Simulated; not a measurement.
# Sb2Tm6Fe, a composed functional: a self-consistent calculation at fixed positions

Program: an electronic-structure code (development build), plane waves with its own PAW datasets. The cell is strained, with displaced atoms. It was generated, and needn't be a real material.

## Input

Lengths are in Å, energies in eV and positions fractional. Keys for the starting density, mixing and convergence are left out.

```yaml
crystal:
  lattice:
    - [7.897445, 0.104931, -0.0927]
    - [-3.85785, 6.858618, 0.10978]
    - [-0.047689, 0.037679, 4.042726]
  atoms:
    - { symbol: Sb, position: [0.34093, 0.679107, 0.97527] }
    - { symbol: Sb, position: [0.665654, 0.337852, 0.017118] }
    - { symbol: Tm, position: [0.246401, 0.014153, 0.992451] }
    - { symbol: Tm, position: [0.754994, 0.75184, 0.018126] }
    - { symbol: Tm, position: [0.999579, 0.24468, 0.992058] }
    - { symbol: Tm, position: [0.599626, 0.988824, 0.527873] }
    - { symbol: Tm, position: [0.400109, 0.404572, 0.52852] }
    - { symbol: Tm, position: [0.008343, 0.596941, 0.51273] }
    - { symbol: Fe, position: [0.002671, 0.993849, 0.511027] }
kpoints:
  mp_grid: { grid: [3, 3, 5], shift: [0.0, 0.0, 0.5] }
magnetization:
  spin_polarized: false
scf:
  occupations: { method: gaussian, width: 0.1601 }
  lower_state_search: "off"
hamiltonian:
  pseudopotentials: { kind: paw }
  xc: { exchange: slater, correlation: none }
basis:
  ecutwfc: 420
```

## Result

- Free energy: -91712.4993 eV per cell, -10190.2777 eV per atom (its zero depends on the PAW datasets)
- Energy extrapolated to zero smearing: -91711.9820 eV per cell
- Valence electrons: 184
- k-points at the start of the run: 23
- Spin: not polarised

Electrons near each atom are the smooth valence density's integral over a sphere (radii in Å: Sb 1.40, Tm 1.40, Fe 1.40). The spheres may overlap, only waves up to 11 Å⁻¹ are summed, and the values aren't ionic charges.

| Atom | Electrons |
|---|---|
| Sb 1 | 13.38 |
| Sb 2 | 13.36 |
| Tm 3 | 21.01 |
| Tm 4 | 20.97 |
| Tm 5 | 20.95 |
| Tm 6 | 20.90 |
| Tm 7 | 20.89 |
| Tm 8 | 20.89 |
| Fe 9 | 15.60 |

Long-wave Fourier components of the smooth valence density, as its integral over the cell times exp(-iG·r), in electrons:

| h k l | d, Å | Re | Im |
|---|---|---|---|
| 1 0 0 | 6.934 | 10.1 | -1.04 |
| 0 1 0 | 6.908 | 10.5 | 1.05 |
| 1 -1 0 | 6.776 | 12.7 | 1.39 |
| 0 0 1 | 4.041 | 9.05 | 9.05 |
| 1 1 0 | 4.025 | -7.25 | 1.00 |
| 2 -1 0 | 3.947 | -7.26 | -4.25 |
| 1 -2 0 | 3.932 | -0.90 | 4.92 |
| 0 1 1 | 3.518 | 8.12 | -2.16 |
| 1 -1 -1 | 3.517 | 11.3 | -0.53 |
| 1 0 -1 | 3.509 | 0.24 | 3.49 |
| 1 0 1 | 3.474 | 10.5 | -0.80 |
| 2 0 0 | 3.467 | 13.9 | -1.43 |
| 0 1 -1 | 3.460 | 5.67 | -3.94 |
| 0 2 0 | 3.454 | 13.2 | 0.62 |

This state isn't known to be the ground state.
